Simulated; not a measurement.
# Na2V2Se4O4, PBEsol with spin-orbit coupling: a self-consistent calculation at fixed positions

Program: an electronic-structure code (development build), plane waves with its own PAW datasets. The cell is a known structure type with other elements put in, at an estimated volume. It was generated, and needn't be a real material.

## Input

Lengths are in Å, energies in eV and positions fractional. Keys for the starting density, mixing and convergence are left out.

```yaml
crystal:
  lattice:
    - [7.108568, 0.0, 0.0]
    - [0.0, 3.988086, 0.0]
    - [-2.781318, 0.0, 7.522929]
  atoms:
    - { symbol: Na, position: [0.6349, 0.7429, 0.2086] }
    - { symbol: Na, position: [0.3651, 0.2429, 0.7914] }
    - { symbol: V, position: [0.1387, 0.25, 0.2157] }
    - { symbol: V, position: [0.8613, 0.75, 0.7843] }
    - { symbol: Se, position: [0.6214, 0.7366, 0.8816] }
    - { symbol: Se, position: [0.3786, 0.2366, 0.1184] }
    - { symbol: Se, position: [0.1391, 0.7272, 0.7577] }
    - { symbol: Se, position: [0.8609, 0.2272, 0.2423] }
    - { symbol: O, position: [0.9052, 0.2321, 0.8573] }
    - { symbol: O, position: [0.0948, 0.7321, 0.1427] }
    - { symbol: O, position: [0.7135, 0.7521, 0.5572] }
    - { symbol: O, position: [0.2865, 0.2521, 0.4428] }
kpoints:
  mp_grid: { grid: [3, 5, 3], shift: [0.0, 0.5, 0.0] }
magnetization:
  noncollinear: true
  spin_orbit: true
scf:
  occupations: { method: fermi_dirac }
hamiltonian:
  pseudopotentials: { kind: paw_fr }
  xc: pbesol
basis:
  ecutwfc: 420
```

## Result

- Free energy: -32658.8988 eV per cell, -2721.5749 eV per atom (its zero depends on the PAW datasets)
- Energy extrapolated to zero smearing: -32658.7474 eV per cell
- Valence electrons: 132
- k-points at the start of the run: 15
- Spin: spinor wavefunctions, with every site's spin moment under 0.01 μB

Electrons near each atom are the smooth valence density's integral over a sphere (radii in Å: Na 1.40, V 1.40, Se 1.40, O 0.95). The spheres may overlap, only waves up to 11 Å⁻¹ are summed, and the values aren't ionic charges.

| Atom | Electrons |
|---|---|
| Na 1 | 8.70 |
| Na 2 | 8.70 |
| V 3 | 13.51 |
| V 4 | 13.51 |
| Se 5 | 15.19 |
| Se 6 | 15.19 |
| Se 7 | 15.20 |
| Se 8 | 15.20 |
| O 9 | 5.47 |
| O 10 | 5.47 |
| O 11 | 5.48 |
| O 12 | 5.48 |

Long-wave Fourier components of the smooth valence density, as its integral over the cell times exp(-iG·r), in electrons:

| h k l | d, Å | Re | Im |
|---|---|---|---|
| 0 0 1 | 7.523 | 29.1 | 0.00 |
| 1 0 0 | 6.668 | 8.43 | 0.00 |
| 1 0 -1 | 6.162 | -0.37 | 0.00 |
| 1 0 1 | 4.304 | -9.79 | 0.00 |
| 1 0 -2 | 3.907 | -8.98 | 0.00 |
| 0 0 2 | 3.761 | -46.7 | 0.00 |
| 2 0 -1 | 3.536 | 6.69 | 0.00 |
| 0 1 1 | 3.524 | -39.8 | -3.25 |
| 0 1 -1 | 3.524 | 39.8 | 3.25 |
| 1 1 0 | 3.423 | -26.4 | 1.48 |
| 1 -1 0 | 3.423 | 26.4 | 1.48 |
| 1 1 -1 | 3.348 | 11.9 | 0.14 |
| 1 -1 -1 | 3.348 | -11.9 | 0.14 |
| 2 0 0 | 3.334 | -12.8 | 0.00 |

This state isn't known to be the ground state.
